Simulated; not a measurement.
# Tl4O4Cd2S4, a composed functional: a self-consistent calculation at fixed positions

Program: an electronic-structure code (development build), plane waves with its own PAW datasets. The cell is a known structure type with other elements put in, at an estimated volume. It was generated, and needn't be a real material.

## Input

Lengths are in Å, energies in eV and positions fractional. Keys for the starting density, mixing and convergence are left out.

```yaml
crystal:
  lattice:
    - [3.931888, 0.0, 0.0]
    - [0.0, 3.931888, 0.0]
    - [0.0, 0.0, 18.088178]
  atoms:
    - { symbol: Tl, position: [0.5, 0.0, 0.18464] }
    - { symbol: Tl, position: [0.5, 0.0, 0.68464] }
    - { symbol: Tl, position: [0.0, 0.5, 0.31536] }
    - { symbol: Tl, position: [0.0, 0.5, 0.81536] }
    - { symbol: O, position: [0.0, 0.0, 0.24891] }
    - { symbol: O, position: [0.5, 0.5, 0.74891] }
    - { symbol: O, position: [0.5, 0.5, 0.25109] }
    - { symbol: O, position: [0.0, 0.0, 0.75109] }
    - { symbol: Cd, position: [0.0, 0.0, 0.0] }
    - { symbol: Cd, position: [0.5, 0.5, 0.5] }
    - { symbol: S, position: [0.0, 0.5, 0.59314] }
    - { symbol: S, position: [0.0, 0.5, 0.09314] }
    - { symbol: S, position: [0.5, 0.0, 0.90686] }
    - { symbol: S, position: [0.5, 0.0, 0.40686] }
kpoints:
  mp_grid: { grid: [5, 5, 1], shift: [0.5, 0.5, 0.5] }
magnetization:
  spin_polarized: false
scf:
  occupations: { method: fermi_dirac }
  lower_state_search: "off"
hamiltonian:
  pseudopotentials: { kind: paw }
  xc: { exchange: { rpw86: 0.84, rpbe: 0.16 }, correlation: lda }
basis:
  ecutwfc: 420
```

## Result

- Free energy: -69188.1089 eV per cell, -4942.0078 eV per atom (its zero depends on the PAW datasets)
- Energy extrapolated to zero smearing: -69188.0525 eV per cell
- Valence electrons: 140
- k-points at the start of the run: 6
- Spin: not polarised

Electrons near each atom are the smooth valence density's integral over a sphere (radii in Å: Tl 1.40, O 0.95, Cd 1.40, S 1.32). The spheres may overlap, only waves up to 11 Å⁻¹ are summed, and the values aren't ionic charges.

| Atom | Electrons |
|---|---|
| Tl 1 | 11.15 |
| Tl 2 | 11.15 |
| Tl 3 | 11.15 |
| Tl 4 | 11.15 |
| O 5 | 5.62 |
| O 6 | 5.62 |
| O 7 | 5.62 |
| O 8 | 5.62 |
| Cd 9 | 18.71 |
| Cd 10 | 18.71 |
| S 11 | 5.23 |
| S 12 | 5.23 |
| S 13 | 5.23 |
| S 14 | 5.23 |

Long-wave Fourier components of the smooth valence density, as its integral over the cell times exp(-iG·r), in electrons:

| h k l | d, Å | Re | Im |
|---|---|---|---|
| 0 0 2 | 9.044 | -9.37 | 0.00 |
| 0 0 4 | 4.522 | 39.7 | 0.00 |
| 0 1 1 | 3.842 | 30.8 | 0.00 |
| 0 1 -1 | 3.842 | 30.8 | 0.00 |
| 1 0 1 | 3.842 | 30.8 | 0.00 |
| 1 0 -1 | 3.842 | 30.8 | 0.00 |
| 0 1 2 | 3.606 | 0.00 | -11.0 |
| 0 1 -2 | 3.606 | 0.00 | 11.0 |
| 1 0 2 | 3.606 | 0.00 | 11.0 |
| 1 0 -2 | 3.606 | 0.00 | -11.0 |
| 0 1 3 | 3.293 | 28.1 | 0.00 |
| 0 1 -3 | 3.293 | 28.1 | 0.00 |
| 1 0 3 | 3.293 | 28.1 | 0.00 |
| 1 0 -3 | 3.293 | 28.1 | 0.00 |

This state isn't known to be the ground state.
